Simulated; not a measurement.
# F6NaBiCs2, PBE: a self-consistent calculation at fixed positions

Program: an electronic-structure code (development build), plane waves with its own PAW datasets. The cell is strained, with displaced atoms. It was generated, and needn't be a real material.

## Input

Lengths are in Å, energies in eV and positions fractional. Keys for the starting density, mixing and convergence are left out.

```yaml
crystal:
  lattice:
    - [0.1056, 4.957093, 4.957189]
    - [4.63955, 0.220951, 4.841838]
    - [4.689816, 4.892009, 0.170684]
  atoms:
    - { symbol: F, position: [0.763598, 0.244348, 0.251239] }
    - { symbol: F, position: [0.299764, 0.717947, 0.266983] }
    - { symbol: F, position: [0.204616, 0.781714, 0.797083] }
    - { symbol: F, position: [0.758092, 0.206643, 0.736265] }
    - { symbol: F, position: [0.237259, 0.25447, 0.771418] }
    - { symbol: F, position: [0.819997, 0.747559, 0.168548] }
    - { symbol: Na, position: [0.499712, 0.477968, 0.513305] }
    - { symbol: Bi, position: [0.011373, 0.016833, 0.008495] }
    - { symbol: Cs, position: [0.238198, 0.250675, 0.251892] }
    - { symbol: Cs, position: [0.748938, 0.758771, 0.742935] }
kpoints:
  mp_grid: { grid: [4, 4, 4], shift: [0.5, 0.5, 0.0] }
magnetization:
  spin_polarized: false
scf:
  occupations: { method: fermi_dirac }
  lower_state_search: "off"
hamiltonian:
  pseudopotentials: { kind: paw }
  xc: pbe
basis:
  ecutwfc: 420
```

## Result

- Free energy: -30083.3837 eV per cell, -3008.3384 eV per atom (its zero depends on the PAW datasets)
- Energy extrapolated to zero smearing: -30083.3837 eV per cell
- Valence electrons: 84
- k-points at the start of the run: 32
- Spin: not polarised

Electrons near each atom are the smooth valence density's integral over a sphere (radii in Å: F 0.96, Na 1.40, Bi 1.40, Cs 1.40). The spheres may overlap, only waves up to 11 Å⁻¹ are summed, and the values aren't ionic charges.

| Atom | Electrons |
|---|---|
| F 1 | 6.70 |
| F 2 | 6.65 |
| F 3 | 6.71 |
| F 4 | 6.65 |
| F 5 | 6.68 |
| F 6 | 6.66 |
| Na 7 | 8.36 |
| Bi 8 | 12.65 |
| Cs 9 | 6.68 |
| Cs 10 | 6.69 |

Long-wave Fourier components of the smooth valence density, as its integral over the cell times exp(-iG·r), in electrons:

| h k l | d, Å | Re | Im |
|---|---|---|---|
| 1 1 1 | 5.665 | -0.49 | -3.44 |
| 1 0 0 | 5.497 | 8.26 | -0.84 |
| 0 0 1 | 5.409 | 8.14 | 0.49 |
| 0 1 0 | 5.331 | 5.70 | -2.31 |
| 1 1 0 | 4.808 | 20.7 | 2.32 |
| 1 0 1 | 4.806 | 20.8 | -0.75 |
| 0 1 1 | 4.610 | 19.8 | 6.87 |
| 2 1 1 | 3.504 | 12.7 | 1.44 |
| 1 1 2 | 3.382 | 11.3 | 2.58 |
| 1 2 1 | 3.345 | 10.2 | 4.11 |
| 1 0 -1 | 3.310 | 14.4 | -0.61 |
| 0 1 -1 | 3.303 | 11.9 | 0.87 |
| 1 -1 0 | 3.274 | 11.9 | 0.63 |
| 2 1 2 | 2.965 | 4.75 | -3.43 |

This state isn't known to be the ground state.
